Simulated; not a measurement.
# BSi2Ni6H2F4Na2, PBE: a self-consistent calculation at fixed positions

Program: an electronic-structure code (development build), plane waves with its own PAW datasets. The cell is a stack of two films. It was generated, and needn't be a real material.

## Input

Lengths are in Å, energies in eV and positions fractional. Keys for the starting density, mixing and convergence are left out.

```yaml
crystal:
  lattice:
    - [3.199254, -0.015427, -0.020458]
    - [-0.898674, 5.467269, 0.001646]
    - [-0.073804, -0.00837, 11.650746]
  atoms:
    - { symbol: B, position: [0.365987, 0.166968, 0.33614] }
    - { symbol: Si, position: [0.874747, 0.16714, 0.021311] }
    - { symbol: Si, position: [0.88173, 0.671936, 0.179665] }
    - { symbol: Ni, position: [0.381369, 0.366711, 0.149454] }
    - { symbol: Ni, position: [0.363776, 0.861625, 0.047409] }
    - { symbol: Ni, position: [0.381484, 0.780177, 0.335603] }
    - { symbol: Ni, position: [0.874989, 0.046821, 0.449799] }
    - { symbol: Ni, position: [0.881148, 0.04487, 0.21966] }
    - { symbol: Ni, position: [0.874923, 0.413905, 0.33748] }
    - { symbol: H, position: [0.18641, 0.514924, 0.683155] }
    - { symbol: H, position: [0.632493, 0.378821, 0.924542] }
    - { symbol: F, position: [0.068786, 0.275788, 0.660827] }
    - { symbol: F, position: [0.512896, 0.140607, 0.905305] }
    - { symbol: F, position: [0.30556, 0.748871, 0.702464] }
    - { symbol: F, position: [0.741791, 0.619238, 0.943909] }
    - { symbol: Na, position: [0.472908, 0.084259, 0.558203] }
    - { symbol: Na, position: [0.91302, 0.942068, 0.803333] }
kpoints:
  mp_grid: { grid: [6, 4, 2], shift: [0.0, 0.5, 0.5] }
magnetization:
  spin_polarized: false
scf:
  occupations: { method: fermi_dirac }
  lower_state_search: "off"
hamiltonian:
  pseudopotentials: { kind: paw }
  xc: pbe
basis:
  ecutwfc: 420
```

## Result

- Free energy: -42700.0807 eV per cell, -2511.7695 eV per atom (its zero depends on the PAW datasets)
- Energy extrapolated to zero smearing: -42699.9884 eV per cell
- Valence electrons: 167
- k-points at the start of the run: 24
- Spin: not polarised

Electrons near each atom are the smooth valence density's integral over a sphere (radii in Å: B 1.15, Si 1.40, Ni 1.38, H 0.66, F 0.96, Na 1.40). The spheres may overlap, only waves up to 11 Å⁻¹ are summed, and the values aren't ionic charges.

| Atom | Electrons |
|---|---|
| B 1 | 2.95 |
| Si 2 | 4.20 |
| Si 3 | 3.99 |
| Ni 4 | 17.97 |
| Ni 5 | 17.76 |
| Ni 6 | 17.79 |
| Ni 7 | 18.07 |
| Ni 8 | 18.22 |
| Ni 9 | 17.96 |
| H 10 | 0.54 |
| H 11 | 0.59 |
| F 12 | 6.69 |
| F 13 | 6.81 |
| F 14 | 6.70 |
| F 15 | 6.66 |
| Na 16 | 9.40 |
| Na 17 | 8.48 |

Long-wave Fourier components of the smooth valence density, as its integral over the cell times exp(-iG·r), in electrons:

| h k l | d, Å | Re | Im |
|---|---|---|---|
| 0 0 1 | 11.650 | 0.94 | -47.3 |
| 0 0 2 | 5.825 | -10.1 | 7.35 |
| 0 1 0 | 5.463 | 32.4 | -5.34 |
| 0 1 -1 | 4.949 | -0.96 | 7.17 |
| 0 1 1 | 4.943 | -12.9 | 12.7 |
| 0 1 -2 | 3.988 | 24.1 | 0.56 |
| 0 1 2 | 3.982 | 1.79 | 3.03 |
| 0 0 3 | 3.883 | 13.6 | -7.59 |
| 0 1 -3 | 3.167 | -34.0 | 27.4 |
| 0 1 3 | 3.163 | -6.44 | 23.2 |
| 1 0 0 | 3.154 | -2.48 | 1.05 |
| 1 0 -1 | 3.054 | -23.3 | -11.2 |
| 1 0 1 | 3.035 | -15.4 | -9.95 |
| 1 -1 0 | 2.953 | -12.3 | 22.3 |

This state isn't known to be the ground state.
